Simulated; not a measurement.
# PtLu2, PBE: a self-consistent calculation at fixed positions

Program: an electronic-structure code (development build), plane waves with its own PAW datasets. The cell is a known structure type with other elements put in, at an estimated volume. It was generated, and needn't be a real material.

## Input

Lengths are in Å, energies in eV and positions fractional. Keys for the starting density, mixing and convergence are left out.

```yaml
crystal:
  lattice:
    - [0.0, 3.364226, 3.364226]
    - [3.364226, 0.0, 3.364226]
    - [3.364226, 3.364226, 0.0]
  atoms:
    - { symbol: Pt, position: [0.0, 0.0, 0.0] }
    - { symbol: Lu, position: [0.25, 0.25, 0.25] }
    - { symbol: Lu, position: [0.75, 0.75, 0.75] }
kpoints:
  mp_grid: { grid: [5, 5, 5], shift: [0.0, 0.0, 0.0] }
magnetization:
  spin_polarized: false
scf:
  occupations: { method: methfessel_paxton, width: 0.0168 }
  lower_state_search: "off"
hamiltonian:
  pseudopotentials: { kind: paw }
  xc: pbe
basis:
  ecutwfc: 420
```

## Result

- Free energy: -41990.5134 eV per cell, -13996.8378 eV per atom (its zero depends on the PAW datasets)
- Energy extrapolated to zero smearing: -41990.5132 eV per cell
- Valence electrons: 68
- k-points at the start of the run: 10
- Spin: not polarised

Electrons near each atom are the smooth valence density's integral over a sphere (radii in Å: Pt 1.40, Lu 1.40). The spheres may overlap, only waves up to 11 Å⁻¹ are summed, and the values aren't ionic charges.

| Atom | Electrons |
|---|---|
| Pt 1 | 17.10 |
| Lu 2 | 22.89 |
| Lu 3 | 22.89 |

Long-wave Fourier components of the smooth valence density, as its integral over the cell times exp(-iG·r), in electrons:

| h k l | d, Å | Re | Im |
|---|---|---|---|
| 0 1 0 | 3.885 | 13.2 | 0.00 |
| 1 0 0 | 3.885 | 13.2 | 0.00 |
| 1 1 1 | 3.885 | 13.2 | 0.00 |
| 0 0 1 | 3.885 | 13.2 | 0.00 |
| 0 1 1 | 3.364 | -24.5 | 0.00 |
| 1 0 1 | 3.364 | -24.5 | 0.00 |
| 1 1 0 | 3.364 | -24.5 | 0.00 |
| 0 1 -1 | 2.379 | 37.6 | 0.00 |
| 1 0 -1 | 2.379 | 37.6 | 0.00 |
| 1 1 2 | 2.379 | 37.6 | 0.00 |
| 1 2 1 | 2.379 | 37.6 | 0.00 |
| 1 -1 0 | 2.379 | 37.6 | 0.00 |
| 2 1 1 | 2.379 | 37.6 | 0.00 |
| 0 1 2 | 2.029 | 6.36 | 0.00 |

This state isn't known to be the ground state.
